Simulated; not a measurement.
# DyAg2In, PBE +U: a self-consistent calculation at fixed positions

Program: an electronic-structure code (development build), plane waves with its own PAW datasets. The cell matches entry 1509789 of the Crystallography Open Database, at 1.049 times its volume per atom.

## Input

Lengths are in Å, energies in eV and positions fractional. Keys for the starting density, mixing and convergence are left out.

```yaml
crystal:
  lattice:
    - [0.0, 3.490562, 3.490562]
    - [3.490562, 0.0, 3.490562]
    - [3.490562, 3.490562, 0.0]
  atoms:
    - { symbol: Dy, position: [0.0, 0.0, 0.0] }
    - { symbol: Ag, position: [0.25, 0.25, 0.25] }
    - { symbol: Ag, position: [0.75, 0.75, 0.75] }
    - { symbol: In, position: [0.5, 0.5, 0.5] }
kpoints:
  mp_grid: { grid: [5, 5, 5], shift: [0.0, 0.0, 0.0] }
magnetization:
  spin_polarized: false
scf:
  occupations: { method: fermi_dirac, width: 0.1097 }
hamiltonian:
  pseudopotentials: { kind: paw }
  xc: pbe
  hubbard:
    projectors: all-electron-ortho-atomic
    sites: [{ species: Dy, l: f, u_eff: 3.77 }]
basis:
  ecutwfc: 420
```

## Result

- Free energy: -31380.3761 eV per cell, -7845.0940 eV per atom (its zero depends on the PAW datasets)
- Energy extrapolated to zero smearing: -31380.3053 eV per cell
- Valence electrons: 71
- k-points at the start of the run: 63 (the crystal's symmetry wasn't imposed)
- Spin: not polarised

Electrons near each atom are the smooth valence density's integral over a sphere (radii in Å: Dy 1.40, Ag 1.40, In 1.40). The spheres may overlap, only waves up to 11 Å⁻¹ are summed, and the values aren't ionic charges.

| Atom | Electrons |
|---|---|
| Dy 1 | 17.98 |
| Ag 2 | 18.11 |
| Ag 3 | 18.11 |
| In 4 | 11.47 |

Eigenvalues of the Hubbard occupation matrices (for one spin):

- Dy 1 4f: 0.00 0.00 0.91 0.99 0.99 0.99 0.99

Long-wave Fourier components of the smooth valence density, as its integral over the cell times exp(-iG·r), in electrons:

| h k l | d, Å | Re | Im |
|---|---|---|---|
| 0 0 1 | 4.031 | 5.71 | 0.00 |
| 0 1 0 | 4.031 | 5.71 | 0.00 |
| 1 0 0 | 4.031 | 5.71 | 0.00 |
| 1 1 1 | 4.031 | 5.71 | 0.00 |
| 0 1 1 | 3.491 | -5.35 | 0.00 |
| 1 0 1 | 3.491 | -5.35 | 0.00 |
| 1 1 0 | 3.491 | -5.33 | 0.00 |
| 0 1 -1 | 2.468 | 38.4 | 0.00 |
| 1 0 -1 | 2.468 | 38.4 | 0.00 |
| 1 1 2 | 2.468 | 38.4 | 0.00 |
| 1 2 1 | 2.468 | 38.4 | 0.00 |
| 1 -1 0 | 2.468 | 38.4 | 0.00 |
| 2 1 1 | 2.468 | 38.4 | 0.00 |
| 0 1 2 | 2.105 | 4.22 | 0.00 |

This state isn't known to be the ground state.
